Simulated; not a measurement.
# As2Au3Cs, HSE06: a self-consistent calculation at fixed positions

Program: an electronic-structure code (development build), plane waves with its own PAW datasets. The cell is a known structure type with other elements put in, at an estimated volume. It was generated, and needn't be a real material.

## Input

Lengths are in Å, energies in eV and positions fractional. Keys for the starting density, mixing and convergence are left out.

```yaml
crystal:
  lattice:
    - [6.229951, 0.0, 0.0]
    - [-3.114975, 5.3953, 0.0]
    - [0.0, 0.0, 5.162696]
  atoms:
    - { symbol: As, position: [0.6667, 0.3333, 0.3121] }
    - { symbol: As, position: [0.3333, 0.6667, 0.6879] }
    - { symbol: Au, position: [0.5, 0.0, 0.0] }
    - { symbol: Au, position: [0.0, 0.5, 0.0] }
    - { symbol: Au, position: [0.5, 0.5, 0.0] }
    - { symbol: Cs, position: [0.0, 0.0, 0.5] }
kpoints:
  mp_grid: { grid: [2, 2, 2], shift: [0, 0, 0] }
magnetization:
  spin_polarized: false
scf:
  occupations: { method: fermi_dirac }
hamiltonian:
  pseudopotentials: { kind: paw }
  xc: hse06
basis:
  ecutwfc: 420
```

## Result

The hybrid ran on the mesh above. Its free energy and density were then corrected to a 4×4×4 mesh, by adding the change that a PBE run showed between the two meshes.

- Free energy: -54846.8350 eV per cell, -9141.1392 eV per atom (its zero depends on the PAW datasets)
- Valence electrons: 96
- k-points at the start of the run: 6
- Spin: not polarised

Electrons near each atom are the smooth valence density's integral over a sphere (radii in Å: As 1.40, Au 1.40, Cs 1.40). The spheres may overlap, only waves up to 11 Å⁻¹ are summed, and the values aren't ionic charges.

| Atom | Electrons |
|---|---|
| As 1 | 14.22 |
| As 2 | 14.22 |
| Au 3 | 17.92 |
| Au 4 | 17.92 |
| Au 5 | 17.92 |
| Cs 6 | 6.71 |

Long-wave Fourier components of the smooth valence density, as its integral over the cell times exp(-iG·r), in electrons:

| h k l | d, Å | Re | Im |
|---|---|---|---|
| 0 1 0 | 5.395 | -23.1 | 0.00 |
| 1 0 0 | 5.395 | -23.1 | 0.00 |
| 1 -1 0 | 5.395 | -23.1 | 0.00 |
| 0 0 1 | 5.163 | 32.2 | 0.00 |
| 0 1 1 | 3.730 | -31.8 | 0.00 |
| 0 1 -1 | 3.730 | 4.43 | 0.00 |
| 1 0 1 | 3.730 | 4.43 | 0.00 |
| 1 0 -1 | 3.730 | -31.8 | 0.00 |
| 1 -1 1 | 3.730 | -31.8 | 0.00 |
| 1 -1 -1 | 3.730 | 4.42 | 0.00 |
| 1 1 0 | 3.115 | 11.6 | 0.00 |
| 1 -2 0 | 3.115 | 11.6 | 0.00 |
| 2 -1 0 | 3.115 | 11.6 | 0.00 |
| 0 2 0 | 2.698 | 24.8 | 0.00 |

This state isn't known to be the ground state.
